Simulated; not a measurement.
# O4Cl4Ti4, PBE +U: a self-consistent calculation at fixed positions

Program: an electronic-structure code (development build), plane waves with its own PAW datasets. The cell matches entry 1534961 of the Crystallography Open Database, at 1.044 times its volume per atom.

## Input

Lengths are in Å, energies in eV and positions fractional. Keys for the starting density, mixing and convergence are left out.

```yaml
crystal:
  lattice:
    - [3.84022387, 0.0, 0.0]
    - [0.0, 3.40913693, 0.0]
    - [0.0, 0.0, 16.32044428]
  atoms:
    - { symbol: O, position: [0.75, 0.75, 0.4723] }
    - { symbol: O, position: [0.75, 0.75, 0.9723] }
    - { symbol: O, position: [0.25, 0.25, 0.0277] }
    - { symbol: O, position: [0.25, 0.25, 0.5277] }
    - { symbol: Cl, position: [0.25, 0.25, 0.33402] }
    - { symbol: Cl, position: [0.25, 0.25, 0.83402] }
    - { symbol: Cl, position: [0.75, 0.75, 0.16598] }
    - { symbol: Cl, position: [0.75, 0.75, 0.66598] }
    - { symbol: Ti, position: [0.25, 0.75, 0.44034] }
    - { symbol: Ti, position: [0.25, 0.75, 0.94034] }
    - { symbol: Ti, position: [0.75, 0.25, 0.05966] }
    - { symbol: Ti, position: [0.75, 0.25, 0.55966] }
kpoints:
  mp_grid: { grid: [5, 5, 2], shift: [0.0, 0.0, 0.0] }
magnetization:
  spin_polarized: true
scf:
  occupations: { method: methfessel_paxton, width: 0.1722 }
hamiltonian:
  pseudopotentials: { kind: paw }
  xc: pbe
  hubbard:
    projectors: all-electron-ortho-atomic
    sites: [{ species: Ti, l: d, u_eff: 3.9 }]
basis:
  ecutwfc: 420
```

## Result

- Free energy: -16594.4877 eV per cell, -1382.8740 eV per atom (its zero depends on the PAW datasets)
- Energy extrapolated to zero smearing: -16594.4877 eV per cell
- Valence electrons: 100
- k-points at the start of the run: 18
- Spin: collinear
- Total spin moment of the cell: about 4.0 μB

Electrons near each atom are the smooth valence density's integral over a sphere (radii in Å: O 0.95, Cl 1.28, Ti 1.40). The spheres may overlap, only waves up to 11 Å⁻¹ are summed, and the values aren't ionic charges. The spin moments are the program's own, from other spheres that don't overlap.

| Atom | Electrons | Spin moment, μB |
|---|---|---|
| O 1 | 5.78 | -0.02 |
| O 2 | 5.78 | -0.02 |
| O 3 | 5.78 | -0.02 |
| O 4 | 5.78 | -0.02 |
| Cl 5 | 6.28 | 0.00 |
| Cl 6 | 6.28 | 0.00 |
| Cl 7 | 6.28 | 0.00 |
| Cl 8 | 6.28 | 0.00 |
| Ti 9 | 11.10 | 0.71 |
| Ti 10 | 11.10 | 0.71 |
| Ti 11 | 11.10 | 0.71 |
| Ti 12 | 11.10 | 0.71 |

Long-wave Fourier components of the smooth valence density, as its integral over the cell times exp(-iG·r), in electrons:

| h k l | d, Å | Re | Im |
|---|---|---|---|
| 0 0 2 | 8.160 | 41.1 | 0.00 |
| 0 0 4 | 4.080 | 8.44 | 0.00 |
| 1 0 2 | 3.475 | 29.7 | 0.00 |
| 1 0 -2 | 3.475 | -29.7 | 0.00 |
| 0 1 2 | 3.146 | -13.3 | 0.00 |
| 0 1 -2 | 3.146 | 13.3 | 0.00 |
| 1 0 4 | 2.796 | 5.52 | 0.00 |
| 1 0 -4 | 2.796 | -5.52 | 0.00 |
| 0 0 6 | 2.720 | 4.08 | 0.00 |
| 0 1 4 | 2.616 | -45.5 | 0.00 |
| 0 1 -4 | 2.616 | 45.5 | 0.00 |
| 1 1 0 | 2.550 | -1.52 | 0.00 |
| 1 -1 0 | 2.550 | 1.52 | 0.00 |
| 1 1 2 | 2.433 | 7.84 | 0.00 |

This state isn't known to be the ground state.
